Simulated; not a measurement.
# AuTb2Si4Al6, r2SCAN: a self-consistent calculation at fixed positions

Program: an electronic-structure code (development build), plane waves with its own PAW datasets. The cell matches entry 4312598 of the Crystallography Open Database, at 1.017 times its volume per atom.

## Input

Lengths are in Å, energies in eV and positions fractional. Keys for the starting density, mixing and convergence are left out.

```yaml
crystal:
  lattice:
    - [2.10334825, 1.21436851, 16.9104433]
    - [-2.10334825, 1.21436851, 16.9104433]
    - [0.0, -2.42873703, 16.9104433]
  atoms:
    - { symbol: Au, position: [0.0, 0.0, 0.0] }
    - { symbol: Tb, position: [0.43416, 0.43426, 0.43416] }
    - { symbol: Tb, position: [0.56584, 0.56574, 0.56584] }
    - { symbol: Si, position: [0.13521, 0.13521, 0.13521] }
    - { symbol: Si, position: [0.86479, 0.86479, 0.86479] }
    - { symbol: Al, position: [0.68281, 0.68271, 0.68281] }
    - { symbol: Al, position: [0.31719, 0.31729, 0.31719] }
    - { symbol: Al, position: [0.81467, 0.81457, 0.81467] }
    - { symbol: Al, position: [0.18533, 0.18543, 0.18533] }
    - { symbol: Si, position: [0.73393, 0.73383, 0.73393] }
    - { symbol: Si, position: [0.26607, 0.26617, 0.26607] }
    - { symbol: Al, position: [0.05152, 0.05152, 0.05152] }
    - { symbol: Al, position: [0.94848, 0.94848, 0.94848] }
kpoints:
  mp_grid: { grid: [5, 5, 5], shift: [0.0, 0.0, 0.0] }
magnetization:
  spin_polarized: false
scf:
  occupations: { method: cold, width: 0.0272 }
hamiltonian:
  pseudopotentials: { kind: paw }
  xc: r2scan
basis:
  ecutwfc: 500
```

## Result

- Free energy: -38870.6296 eV per cell, -2990.0484 eV per atom (its zero depends on the PAW datasets)
- Energy extrapolated to zero smearing: -38870.6292 eV per cell
- Valence electrons: 91
- k-points at the start of the run: 63 (the crystal's symmetry wasn't imposed)
- Spin: not polarised

Electrons near each atom are the smooth valence density's integral over a sphere (radii in Å: Au 1.40, Tb 1.40, Si 1.40, Al 1.40). The spheres may overlap, only waves up to 11 Å⁻¹ are summed, and the values aren't ionic charges.

| Atom | Electrons |
|---|---|
| Au 1 | 18.30 |
| Tb 2 | 16.80 |
| Tb 3 | 16.80 |
| Si 4 | 3.53 |
| Si 5 | 3.53 |
| Al 6 | 2.24 |
| Al 7 | 2.24 |
| Al 8 | 2.15 |
| Al 9 | 2.15 |
| Si 10 | 3.49 |
| Si 11 | 3.49 |
| Al 12 | 2.11 |
| Al 13 | 2.11 |

Long-wave Fourier components of the smooth valence density, as its integral over the cell times exp(-iG·r), in electrons:

| h k l | d, Å | Re | Im |
|---|---|---|---|
| 1 1 1 | 16.910 | 5.82 | 0.00 |
| 2 2 2 | 8.455 | -7.03 | 0.00 |
| 3 3 3 | 5.637 | 36.7 | 0.00 |
| 4 4 4 | 4.228 | 19.6 | 0.00 |
| 0 1 0 | 3.634 | -6.88 | 0.00 |
| 1 0 0 | 3.634 | -6.87 | 0.00 |
| 0 0 1 | 3.634 | -6.87 | 0.00 |
| 0 1 1 | 3.606 | 26.4 | 0.00 |
| 1 0 1 | 3.606 | 26.4 | 0.00 |
| 1 1 0 | 3.606 | 26.4 | 0.00 |
| 1 2 1 | 3.502 | 11.1 | 0.00 |
| 2 1 1 | 3.502 | 11.1 | 0.00 |
| 1 1 2 | 3.502 | 11.1 | 0.00 |
| 1 2 2 | 3.429 | 22.2 | 0.00 |

This state isn't known to be the ground state.
